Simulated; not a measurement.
# ZrMn2Si2, a composed functional: a self-consistent calculation at fixed positions

Program: an electronic-structure code (development build), plane waves with its own PAW datasets. The cell is a known structure type with other elements put in, then strained and with its atoms displaced. It was generated, and needn't be a real material.

## Input

Lengths are in Å, energies in eV and positions fractional. Keys for the starting density, mixing and convergence are left out.

```yaml
crystal:
  lattice:
    - [-0.008301, 3.864339, 0.020507]
    - [3.853383, -0.008301, 0.050621]
    - [1.856154, 1.901125, -5.134354]
  atoms:
    - { symbol: Zr, position: [0.98246, 0.017075, 0.011643] }
    - { symbol: Mn, position: [0.729547, 0.217351, 0.481083] }
    - { symbol: Mn, position: [0.251756, 0.741555, 0.47485] }
    - { symbol: Si, position: [0.372732, 0.406617, 0.240848] }
    - { symbol: Si, position: [0.650923, 0.665719, 0.745256] }
kpoints:
  mp_grid: { grid: [3, 3, 2], shift: [0, 0, 0] }
magnetization:
  spin_polarized: false
scf:
  occupations: { method: fermi_dirac }
hamiltonian:
  pseudopotentials: { kind: paw }
  xc: { preset: r2scan0, exx: 0.243 }
basis:
  ecutwfc: 500
```

## Result

The hybrid ran on the mesh above. Its free energy and density were then corrected to a 5×5×4 mesh, by adding the change that an r2SCAN run showed between the two meshes.

- Free energy: -13274.0263 eV per cell, -2654.8053 eV per atom (its zero depends on the PAW datasets)
- Valence electrons: 50
- k-points at the start of the run: 10
- Spin: not polarised

Electrons near each atom are the smooth valence density's integral over a sphere (radii in Å: Zr 1.40, Mn 1.40, Si 1.40). The spheres may overlap, only waves up to 11 Å⁻¹ are summed, and the values aren't ionic charges.

| Atom | Electrons |
|---|---|
| Zr 1 | 9.75 |
| Mn 2 | 15.02 |
| Mn 3 | 15.03 |
| Si 4 | 4.06 |
| Si 5 | 3.80 |

Long-wave Fourier components of the smooth valence density, as its integral over the cell times exp(-iG·r), in electrons:

| h k l | d, Å | Re | Im |
|---|---|---|---|
| 0 0 1 | 5.168 | -16.9 | -4.32 |
| 0 1 0 | 3.641 | 6.58 | -0.01 |
| 1 0 0 | 3.632 | 3.29 | 0.84 |
| 1 0 1 | 3.607 | 5.62 | 0.61 |
| 0 1 1 | 3.579 | 3.26 | -1.13 |
| 1 -1 0 | 2.734 | -12.9 | 2.81 |
| 1 1 1 | 2.722 | -11.8 | -7.10 |
| 0 1 -1 | 2.602 | 3.88 | -0.49 |
| 1 0 -1 | 2.585 | 7.36 | 0.62 |
| 0 0 2 | 2.584 | 21.4 | 4.31 |
| 1 0 2 | 2.558 | 4.93 | -0.40 |
| 0 1 2 | 2.536 | 5.89 | -1.12 |
| 1 1 0 | 2.434 | 21.6 | 3.42 |
| 1 -1 1 | 2.428 | 22.1 | 1.82 |

This state isn't known to be the ground state.
